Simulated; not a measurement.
# Cs2PtSn6, r2SCAN: a self-consistent calculation at fixed positions

Program: an electronic-structure code (development build), plane waves with its own PAW datasets. The cell is a known structure type with other elements put in, at an estimated volume. It was generated, and needn't be a real material.

## Input

Lengths are in Å, energies in eV and positions fractional. Keys for the starting density, mixing and convergence are left out.

```yaml
crystal:
  lattice:
    - [0.0, 5.024075, 5.024075]
    - [5.024075, 0.0, 5.024075]
    - [5.024075, 5.024075, 0.0]
  atoms:
    - { symbol: Cs, position: [0.25, 0.25, 0.25] }
    - { symbol: Cs, position: [0.75, 0.75, 0.75] }
    - { symbol: Pt, position: [0.0, 0.0, 0.0] }
    - { symbol: Sn, position: [0.76, 0.24, 0.24] }
    - { symbol: Sn, position: [0.24, 0.76, 0.24] }
    - { symbol: Sn, position: [0.24, 0.76, 0.76] }
    - { symbol: Sn, position: [0.76, 0.24, 0.76] }
    - { symbol: Sn, position: [0.24, 0.24, 0.76] }
    - { symbol: Sn, position: [0.76, 0.76, 0.24] }
kpoints:
  mp_grid: { grid: [3, 3, 3], shift: [0.0, 0.0, 0.0] }
magnetization:
  spin_polarized: false
scf:
  occupations: { method: fermi_dirac }
  lower_state_search: "off"
hamiltonian:
  pseudopotentials: { kind: paw }
  xc: r2scan
basis:
  ecutwfc: 500
```

## Result

- Free energy: -60136.2405 eV per cell, -6681.8045 eV per atom (its zero depends on the PAW datasets)
- Energy extrapolated to zero smearing: -60136.1674 eV per cell
- Valence electrons: 120
- k-points at the start of the run: 4
- Spin: not polarised

Electrons near each atom are the smooth valence density's integral over a sphere (radii in Å: Cs 1.40, Pt 1.40, Sn 1.40). The spheres may overlap, only waves up to 11 Å⁻¹ are summed, and the values aren't ionic charges.

| Atom | Electrons |
|---|---|
| Cs 1 | 6.78 |
| Cs 2 | 6.78 |
| Pt 3 | 17.95 |
| Sn 4 | 12.32 |
| Sn 5 | 12.32 |
| Sn 6 | 12.32 |
| Sn 7 | 12.32 |
| Sn 8 | 12.32 |
| Sn 9 | 12.32 |

Long-wave Fourier components of the smooth valence density, as its integral over the cell times exp(-iG·r), in electrons:

| h k l | d, Å | Re | Im |
|---|---|---|---|
| 0 0 1 | 5.801 | 19.9 | 0.00 |
| 0 1 0 | 5.801 | 19.9 | 0.00 |
| 1 0 0 | 5.801 | 19.9 | 0.00 |
| 1 1 1 | 5.801 | 19.9 | 0.00 |
| 0 1 1 | 5.024 | 25.8 | 0.00 |
| 1 0 1 | 5.024 | 25.8 | 0.00 |
| 1 1 0 | 5.024 | 25.8 | 0.00 |
| 0 1 -1 | 3.553 | 2.22 | 0.00 |
| 1 0 -1 | 3.553 | 2.22 | 0.00 |
| 1 1 2 | 3.553 | 2.22 | 0.00 |
| 1 2 1 | 3.553 | 2.22 | 0.00 |
| 1 -1 0 | 3.553 | 2.22 | 0.00 |
| 2 1 1 | 3.553 | 2.22 | 0.00 |
| 0 1 2 | 3.030 | 10.1 | 0.00 |

This state isn't known to be the ground state.
